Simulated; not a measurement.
# O6F2V4B2, r2SCAN: a self-consistent calculation at fixed positions

Program: an electronic-structure code (development build), plane waves with its own PAW datasets. The cell is a known structure type with other elements put in, at an estimated volume. It was generated, and needn't be a real material.

## Input

Lengths are in Å, energies in eV and positions fractional. Keys for the starting density, mixing and convergence are left out.

```yaml
crystal:
  lattice:
    - [4.086652, 2.359913, 0.0]
    - [4.086652, -2.359913, 0.0]
    - [2.716584, 0.0, -8.841395]
  atoms:
    - { symbol: O, position: [0.0608, 0.9392, 0.25] }
    - { symbol: O, position: [0.9392, 0.0608, 0.75] }
    - { symbol: F, position: [0.5, 0.0, 0.0] }
    - { symbol: F, position: [0.0, 0.5, 0.5] }
    - { symbol: V, position: [0.4378, 0.9356, 0.1814] }
    - { symbol: V, position: [0.0644, 0.5622, 0.3186] }
    - { symbol: V, position: [0.5622, 0.0644, 0.8186] }
    - { symbol: V, position: [0.9356, 0.4378, 0.6814] }
    - { symbol: B, position: [0.7503, 0.2497, 0.25] }
    - { symbol: B, position: [0.2497, 0.7503, 0.75] }
    - { symbol: O, position: [0.5602, 0.7486, 0.7522] }
    - { symbol: O, position: [0.2514, 0.4398, 0.7478] }
    - { symbol: O, position: [0.4398, 0.2514, 0.2478] }
    - { symbol: O, position: [0.7486, 0.5602, 0.2522] }
kpoints:
  mp_grid: { grid: [5, 5, 2], shift: [0.0, 0.0, 0.5] }
magnetization:
  spin_polarized: false
scf:
  occupations: { method: fermi_dirac }
  lower_state_search: "off"
hamiltonian:
  pseudopotentials: { kind: paw }
  xc: r2scan
basis:
  ecutwfc: 500
```

## Result

- Free energy: -17003.5891 eV per cell, -1214.5421 eV per atom (its zero depends on the PAW datasets)
- Energy extrapolated to zero smearing: -17003.3972 eV per cell
- Valence electrons: 108
- k-points at the start of the run: 15
- Spin: not polarised

Electrons near each atom are the smooth valence density's integral over a sphere (radii in Å: O 0.95, F 0.96, V 1.40, B 1.15). The spheres may overlap, only waves up to 11 Å⁻¹ are summed, and the values aren't ionic charges.

| Atom | Electrons |
|---|---|
| O 1 | 6.09 |
| O 2 | 6.09 |
| F 3 | 7.13 |
| F 4 | 7.13 |
| V 5 | 15.37 |
| V 6 | 15.37 |
| V 7 | 15.37 |
| V 8 | 15.37 |
| B 9 | 4.37 |
| B 10 | 4.37 |
| O 11 | 6.06 |
| O 12 | 6.06 |
| O 13 | 6.06 |
| O 14 | 6.06 |

Long-wave Fourier components of the smooth valence density, as its integral over the cell times exp(-iG·r), in electrons:

| h k l | d, Å | Re | Im |
|---|---|---|---|
| 0 0 2 | 4.421 | -49.9 | 0.00 |
| 0 1 0 | 4.040 | -0.23 | 0.00 |
| 1 0 0 | 4.040 | -0.23 | 0.00 |
| 1 1 0 | 3.906 | -33.0 | 0.00 |
| 0 1 1 | 3.905 | 34.8 | 0.00 |
| 1 0 1 | 3.905 | -34.8 | 0.00 |
| 0 1 -1 | 3.480 | 18.2 | 0.00 |
| 1 0 -1 | 3.480 | -18.2 | 0.00 |
| 1 1 2 | 3.478 | -19.8 | 0.00 |
| 0 1 2 | 3.237 | -0.04 | 0.00 |
| 1 0 2 | 3.237 | -0.04 | 0.00 |
| 0 1 -2 | 2.779 | 0.31 | 0.00 |
| 1 0 -2 | 2.779 | 0.31 | 0.00 |
| 1 1 -2 | 2.576 | 15.9 | 0.00 |

This state isn't known to be the ground state.
